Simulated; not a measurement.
# Fe2V4N8, r2SCAN: a self-consistent calculation at fixed positions

Program: an electronic-structure code (development build), plane waves with its own PAW datasets. The cell is a known structure type with other elements put in, then strained and with its atoms displaced. It was generated, and needn't be a real material.

## Input

Lengths are in Å, energies in eV and positions fractional. Keys for the starting density, mixing and convergence are left out.

```yaml
crystal:
  lattice:
    - [0.228822, 3.909327, 4.002204]
    - [4.421419, -0.077916, 4.308942]
    - [4.398855, 4.193501, -0.055352]
  atoms:
    - { symbol: Fe, position: [0.996708, 0.999134, 0.996883] }
    - { symbol: Fe, position: [0.252353, 0.253545, 0.249299] }
    - { symbol: V, position: [0.616723, 0.628987, 0.623737] }
    - { symbol: V, position: [0.126488, 0.614362, 0.625354] }
    - { symbol: V, position: [0.630593, 0.623275, 0.125453] }
    - { symbol: V, position: [0.623471, 0.129546, 0.611854] }
    - { symbol: "N", position: [0.392266, 0.390248, 0.381552] }
    - { symbol: "N", position: [0.413922, 0.868896, 0.862633] }
    - { symbol: "N", position: [0.387237, 0.384137, 0.843513] }
    - { symbol: "N", position: [0.856499, 0.406628, 0.87506] }
    - { symbol: "N", position: [0.834078, 0.397913, 0.381721] }
    - { symbol: "N", position: [0.863245, 0.858835, 0.872771] }
    - { symbol: "N", position: [0.368124, 0.832286, 0.390995] }
    - { symbol: "N", position: [0.86925, 0.865547, 0.400923] }
kpoints:
  mp_grid: { grid: [4, 4, 4], shift: [0.5, 0.5, 0.0] }
magnetization:
  spin_polarized: false
scf:
  occupations: { method: fermi_dirac }
  lower_state_search: "off"
hamiltonian:
  pseudopotentials: { kind: paw }
  xc: r2scan
basis:
  ecutwfc: 500
```

## Result

- Free energy: -23722.4084 eV per cell, -1694.4577 eV per atom (its zero depends on the PAW datasets)
- Energy extrapolated to zero smearing: -23722.2384 eV per cell
- Valence electrons: 124
- k-points at the start of the run: 32
- Spin: not polarised

Electrons near each atom are the smooth valence density's integral over a sphere (radii in Å: Fe 1.40, V 1.40, N 1.02). The spheres may overlap, only waves up to 11 Å⁻¹ are summed, and the values aren't ionic charges.

| Atom | Electrons |
|---|---|
| Fe 1 | 16.01 |
| Fe 2 | 15.86 |
| V 3 | 12.95 |
| V 4 | 13.31 |
| V 5 | 13.25 |
| V 6 | 12.99 |
| N 7 | 5.01 |
| N 8 | 4.98 |
| N 9 | 4.92 |
| N 10 | 4.92 |
| N 11 | 5.02 |
| N 12 | 4.92 |
| N 13 | 4.94 |
| N 14 | 4.91 |

Long-wave Fourier components of the smooth valence density, as its integral over the cell times exp(-iG·r), in electrons:

| h k l | d, Å | Re | Im |
|---|---|---|---|
| 0 1 0 | 4.987 | -5.18 | 3.69 |
| 0 0 1 | 4.958 | -3.82 | 2.77 |
| 1 1 1 | 4.854 | -3.60 | -4.25 |
| 1 0 0 | 4.518 | -4.12 | 3.65 |
| 0 1 1 | 4.285 | 0.27 | 0.58 |
| 1 1 0 | 4.165 | 0.47 | 0.95 |
| 1 0 1 | 4.074 | 2.16 | 0.83 |
| 1 2 1 | 3.085 | 23.7 | -0.61 |
| 0 1 -1 | 3.053 | 23.3 | -0.20 |
| 1 1 2 | 3.034 | 23.0 | 2.17 |
| 1 0 -1 | 2.898 | 22.6 | 1.07 |
| 1 -1 0 | 2.877 | 22.7 | -0.15 |
| 2 1 1 | 2.790 | 22.2 | 0.49 |
| 1 2 2 | 2.628 | 19.3 | -19.4 |

This state isn't known to be the ground state.
